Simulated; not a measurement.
# CdTiO3, r2SCAN with spin-orbit coupling: a self-consistent calculation at fixed positions

Program: an electronic-structure code (development build), plane waves with its own PAW datasets. The cell is strained, with displaced atoms. It was generated, and needn't be a real material.

## Input

Lengths are in Å, energies in eV and positions fractional. Keys for the starting density, mixing and convergence are left out.

```yaml
crystal:
  lattice:
    - [3.724805, -0.044614, 0.017248]
    - [-0.044614, 3.787806, 0.060355]
    - [0.017248, 0.060355, 3.775905]
  atoms:
    - { symbol: Cd, position: [0.018773, 0.072184, 0.011243] }
    - { symbol: Ti, position: [0.502208, 0.497362, 0.593275], spin: 1, spin_axis: [0.99992, -0.01198, 0.00463] }
    - { symbol: O, position: [0.018625, 0.054204, 0.475719] }
    - { symbol: O, position: [0.560697, 0.985108, 8.5e-05] }
    - { symbol: O, position: [0.00787, 0.560691, 0.999403] }
kpoints:
  mp_grid: { grid: [5, 5, 5], shift: [0.5, 0.5, 0.0] }
magnetization:
  noncollinear: true
  spin_orbit: true
scf:
  occupations: { method: fermi_dirac, width: 0.0208 }
hamiltonian:
  pseudopotentials: { kind: paw_fr }
  xc: r2scan
basis:
  ecutwfc: 500
```

## Result

- Free energy: -12461.4978 eV per cell, -2492.2996 eV per atom (its zero depends on the PAW datasets)
- Energy extrapolated to zero smearing: -12461.4962 eV per cell
- Valence electrons: 50
- k-points at the start of the run: 125
- Spin: spinor wavefunctions
- Total spin moment of the cell: about (1.5, 0.0, 0.0) μB

Electrons near each atom are the smooth valence density's integral over a sphere (radii in Å: Cd 1.40, Ti 1.40, O 0.95). The spheres may overlap, only waves up to 11 Å⁻¹ are summed, and the values aren't ionic charges. The spin moments are the program's own, under a smooth weight round each atom that overlaps its neighbours', so an atom can show some of a neighbour's spin and they needn't add up to the total.

| Atom | Electrons | Spin moment (x, y, z), μB |
|---|---|---|
| Cd 1 | 21.06 | 0.04, 0.00, 0.00 |
| Ti 2 | 10.35 | 1.18, -0.01, 0.01 |
| O 3 | 5.86 | 0.00, 0.00, 0.00 |
| O 4 | 5.87 | 0.05, 0.00, 0.00 |
| O 5 | 5.82 | 0.05, 0.00, 0.00 |

Long-wave Fourier components of the smooth valence density, as the integral over the cell of the density times exp(-iG·r), in electrons:

| h k l | d, Å | Re | Im |
|---|---|---|---|
| 0 1 0 | 3.785 | 10.4 | -6.17 |
| 0 0 1 | 3.774 | 13.4 | 2.88 |
| 1 0 0 | 3.724 | 12.0 | -0.67 |
| 0 1 1 | 2.717 | 12.5 | -7.10 |
| 1 -1 0 | 2.687 | 14.7 | 5.34 |
| 1 0 1 | 2.664 | 13.5 | -4.82 |
| 1 0 -1 | 2.638 | 13.9 | 5.35 |
| 0 1 -1 | 2.631 | 13.2 | 3.03 |
| 1 1 0 | 2.623 | 12.7 | -5.50 |
| 1 -1 -1 | 2.205 | -4.90 | 1.40 |
| 1 1 1 | 2.184 | -5.95 | 0.25 |
| 1 -1 1 | 2.173 | -3.94 | 5.00 |
| 1 1 -1 | 2.125 | -4.51 | -3.54 |
| 0 2 0 | 1.893 | 16.9 | -9.89 |

This state isn't known to be the ground state.
